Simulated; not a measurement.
# O10V4Li2, a composed functional +U: a self-consistent calculation at fixed positions

Program: an electronic-structure code (development build), plane waves with its own PAW datasets. The cell is strained, with displaced atoms. It was generated, and needn't be a real material.

## Input

Lengths are in Å, energies in eV and positions fractional. Keys for the starting density, mixing and convergence are left out.

```yaml
crystal:
  lattice:
    - [-11.22094879, -0.01972274, -0.01841386]
    - [-0.00573898, -4.914178, 1.73021505]
    - [0.0116384, 4.95505033, 1.84261906]
  atoms:
    - { symbol: O, position: [0.86661308, 0.95171565, 0.03899201], spin: 0.0 }
    - { symbol: O, position: [0.12546243, 0.04403941, 0.96341838], spin: 0.0 }
    - { symbol: O, position: [0.37284459, 0.04851451, 0.97204448], spin: 0.0 }
    - { symbol: O, position: [0.63124073, 0.96118465, 0.03899211], spin: 0.0 }
    - { symbol: V, position: [0.59006531, 0.78711263, 0.19622791], spin: 2.0 }
    - { symbol: V, position: [0.39791186, 0.22113398, 0.8102172], spin: 2.0 }
    - { symbol: V, position: [0.09480699, 0.24203578, 0.84576058], spin: 2.0 }
    - { symbol: V, position: [0.90043069, 0.8058225, 0.22078472], spin: 2.0 }
    - { symbol: O, position: [0.92646558, 0.22969722, 0.75649052], spin: 0.0 }
    - { symbol: O, position: [0.07367599, 0.79797538, 0.25541761], spin: 0.0 }
    - { symbol: O, position: [0.43118569, 0.74460109, 0.21054781], spin: 0.0 }
    - { symbol: O, position: [0.57201933, 0.23812439, 0.76220082], spin: 0.0 }
    - { symbol: Li, position: [0.24415509, 0.87167504, 0.10031976], spin: 0.0 }
    - { symbol: Li, position: [0.75174553, 0.14737968, 0.91856828], spin: 0.0 }
    - { symbol: O, position: [0.75450755, 0.71239005, 0.26388291], spin: 0.0 }
    - { symbol: O, position: [0.24783332, 0.3158161, 0.74252242], spin: 0.0 }
kpoints:
  mp_grid: { grid: [2, 5, 5], shift: [0.5, 0.0, 0.5] }
magnetization:
  spin_polarized: true
scf:
  occupations: { method: fermi_dirac }
hamiltonian:
  pseudopotentials: { kind: paw }
  xc: { exchange: rpw86, correlation: pbe }
  hubbard:
    projectors: all-electron-ortho-atomic
    sites: [{ species: V, l: d, u_eff: 6.32 }]
basis:
  ecutwfc: 420
```

## Result

- Free energy: -17869.6551 eV per cell, -1116.8534 eV per atom (its zero depends on the PAW datasets)
- Energy extrapolated to zero smearing: -17869.6550 eV per cell
- Valence electrons: 118
- k-points at the start of the run: 25
- Spin: collinear
- Total spin moment of the cell: about 2.0 μB

Electrons near each atom are the smooth valence density's integral over a sphere (radii in Å: O 0.95, V 1.40, Li 1.40). The spheres may overlap, only waves up to 11 Å⁻¹ are summed, and the values aren't ionic charges. The spin moments are the program's own, from other spheres that don't overlap.

| Atom | Electrons | Spin moment, μB |
|---|---|---|
| O 1 | 5.65 | -0.02 |
| O 2 | 5.77 | -0.09 |
| O 3 | 5.63 | -0.05 |
| O 4 | 5.65 | -0.14 |
| V 5 | 13.88 | 0.79 |
| V 6 | 13.74 | 0.12 |
| V 7 | 13.96 | 0.70 |
| V 8 | 14.04 | 0.05 |
| O 9 | 5.85 | -0.01 |
| O 10 | 5.82 | 0.00 |
| O 11 | 5.89 | -0.01 |
| O 12 | 5.83 | -0.02 |
| Li 13 | 3.39 | 0.00 |
| Li 14 | 3.30 | 0.00 |
| O 15 | 5.78 | -0.02 |
| O 16 | 5.76 | -0.03 |

Long-wave Fourier components of the smooth valence density, as its integral over the cell times exp(-iG·r), in electrons:

| h k l | d, Å | Re | Im |
|---|---|---|---|
| 1 0 0 | 11.221 | 0.21 | -0.02 |
| 2 0 0 | 5.610 | 11.7 | 0.37 |
| 0 1 -1 | 4.934 | -46.5 | 0.94 |
| 1 1 -1 | 4.522 | -9.69 | -1.38 |
| 1 -1 1 | 4.511 | 9.87 | 0.77 |
| 3 0 0 | 3.740 | -1.97 | -0.49 |
| 2 1 -1 | 3.711 | -15.1 | -1.70 |
| 2 -1 1 | 3.699 | -14.9 | -0.95 |
| 0 0 1 | 3.384 | 35.8 | -1.93 |
| 0 1 0 | 3.334 | 27.1 | -0.83 |
| 1 0 -1 | 3.243 | -21.1 | -1.77 |
| 1 0 1 | 3.236 | 19.1 | -2.72 |
| 1 -1 0 | 3.198 | 21.9 | 3.08 |
| 1 1 0 | 3.195 | -19.0 | 1.60 |

This state isn't known to be the ground state.
